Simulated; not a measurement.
# CeSbPt, a composed functional: a self-consistent calculation at fixed positions

Program: an electronic-structure code (development build), plane waves with its own PAW datasets. The cell is a known structure type with other elements put in, at an estimated volume. It was generated, and needn't be a real material.

## Input

Lengths are in Å, energies in eV and positions fractional. Keys for the starting density, mixing and convergence are left out.

```yaml
crystal:
  lattice:
    - [0.0, 3.36394868, 3.36394868]
    - [3.36394868, 0.0, 3.36394868]
    - [3.36394868, 3.36394868, 0.0]
  atoms:
    - { symbol: Ce, position: [0.5, 0.5, 0.5], spin: 1.0 }
    - { symbol: Sb, position: [0.0, 0.0, 0.0] }
    - { symbol: Pt, position: [0.25, 0.25, 0.25] }
kpoints:
  mp_grid: { grid: [3, 3, 3], shift: [0, 0, 0] }
magnetization:
  spin_polarized: true
scf:
  occupations: { method: fermi_dirac }
hamiltonian:
  pseudopotentials: { kind: paw }
  xc:
    exchange: pbe
    correlation: pbe
    exx: [{ coeff: 0.203, omega: 1.146 }, { coeff: 0.046 }]
basis:
  ecutwfc: 420
```

## Result

The hybrid ran on the mesh above. Its free energy and density were then corrected to a 5×5×5 mesh, by adding the change that a PBE run showed between the two meshes.

- Free energy: -25592.9087 eV per cell, -8530.9696 eV per atom (its zero depends on the PAW datasets)
- Valence electrons: 45
- k-points at the start of the run: 4
- Spin: collinear
- Total spin moment of the cell: about 1.1 μB

Electrons near each atom are the smooth valence density's integral over a sphere (radii in Å: Ce 1.40, Sb 1.40, Pt 1.40). The spheres may overlap, only waves up to 11 Å⁻¹ are summed, and the values aren't ionic charges. The spin moments are the program's own, from other spheres that don't overlap.

| Atom | Electrons | Spin moment, μB |
|---|---|---|
| Ce 1 | 9.42 | 0.91 |
| Sb 2 | 13.15 | 0.00 |
| Pt 3 | 17.10 | -0.01 |

Long-wave Fourier components of the smooth valence density, as the integral over the cell of the density times exp(-iG·r), in electrons:

| h k l | d, Å | Re | Im |
|---|---|---|---|
| 0 0 1 | 3.884 | 4.12 | -13.3 |
| 0 1 0 | 3.884 | 4.12 | -13.3 |
| 1 0 0 | 3.884 | 4.12 | -13.3 |
| 1 1 1 | 3.884 | 4.12 | 13.3 |
| 0 1 1 | 3.364 | 3.17 | 0.00 |
| 1 0 1 | 3.364 | 3.17 | 0.00 |
| 1 1 0 | 3.364 | 3.17 | 0.00 |
| 0 1 -1 | 2.379 | 18.2 | 0.00 |
| 1 0 -1 | 2.379 | 18.2 | 0.00 |
| 1 -1 0 | 2.379 | 18.2 | 0.00 |
| 1 2 1 | 2.379 | 18.2 | 0.00 |
| 2 1 1 | 2.379 | 18.2 | 0.00 |
| 1 1 2 | 2.379 | 18.2 | 0.00 |
| 0 2 1 | 2.029 | 4.32 | 6.43 |

This state isn't known to be the ground state. The atoms' spin moments are those before the correction to the finer mesh. A hybrid can settle in a wrong state on a partly filled d or f shell, so these values are doubtful.
